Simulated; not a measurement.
# Sb3CuSr2, a composed functional: a self-consistent calculation at fixed positions

Program: an electronic-structure code (development build), plane waves with its own PAW datasets. The cell is a known structure type with other elements put in, at an estimated volume. It was generated, and needn't be a real material.

## Input

Lengths are in Å, energies in eV and positions fractional. Keys for the starting density, mixing and convergence are left out.

```yaml
crystal:
  lattice:
    - [4.157356, 0.0, 0.0]
    - [0.0, 4.157356, 0.0]
    - [0.0, 0.0, 9.11139]
  atoms:
    - { symbol: Sb, position: [0.5, 0.5, 0.0] }
    - { symbol: Cu, position: [0.0, 0.0, 0.0] }
    - { symbol: Sr, position: [0.0, 0.5, 0.734] }
    - { symbol: Sr, position: [0.5, 0.0, 0.266] }
    - { symbol: Sb, position: [0.0, 0.5, 0.382] }
    - { symbol: Sb, position: [0.5, 0.0, 0.618] }
kpoints:
  mp_grid: { grid: [3, 3, 1], shift: [0, 0, 0] }
magnetization:
  spin_polarized: false
scf:
  occupations: { method: fermi_dirac, width: 0.0736 }
hamiltonian:
  pseudopotentials: { kind: paw }
  xc: { exchange: pbe, correlation: pbe, exx: { coeff: 0.405 } }
basis:
  ecutwfc: 420
```

## Result

The hybrid ran on the mesh above. Its free energy and density were then corrected to a 4×4×2 mesh, by adding the change that a PBE run showed between the two meshes.

- Free energy: -33190.6030 eV per cell, -5531.7672 eV per atom (its zero depends on the PAW datasets)
- Valence electrons: 84
- k-points at the start of the run: 3
- Spin: not polarised

Electrons near each atom are the smooth valence density's integral over a sphere (radii in Å: Sb 1.40, Cu 1.40, Sr 1.40). The spheres may overlap, only waves up to 11 Å⁻¹ are summed, and the values aren't ionic charges.

| Atom | Electrons |
|---|---|
| Sb 1 | 13.09 |
| Cu 2 | 18.26 |
| Sr 3 | 8.18 |
| Sr 4 | 8.18 |
| Sb 5 | 13.07 |
| Sb 6 | 13.07 |

Long-wave Fourier components of the smooth valence density, as its integral over the cell times exp(-iG·r), in electrons:

| h k l | d, Å | Re | Im |
|---|---|---|---|
| 0 0 1 | 9.111 | 9.87 | 0.00 |
| 0 0 2 | 4.556 | 17.2 | 0.00 |
| 0 1 0 | 4.157 | 5.12 | 0.00 |
| 1 0 0 | 4.157 | 5.12 | 0.00 |
| 0 1 1 | 3.782 | 5.46 | 2.55 |
| 0 1 -1 | 3.782 | 5.46 | -2.55 |
| 1 0 1 | 3.782 | 5.46 | -2.55 |
| 1 0 -1 | 3.782 | 5.46 | 2.55 |
| 0 1 2 | 3.071 | 5.83 | -16.1 |
| 0 1 -2 | 3.071 | 5.83 | 16.1 |
| 1 0 2 | 3.071 | 5.83 | 16.1 |
| 1 0 -2 | 3.071 | 5.83 | -16.1 |
| 0 0 3 | 3.037 | 37.4 | 0.00 |
| 1 1 0 | 2.940 | -3.06 | 0.00 |

This state isn't known to be the ground state.
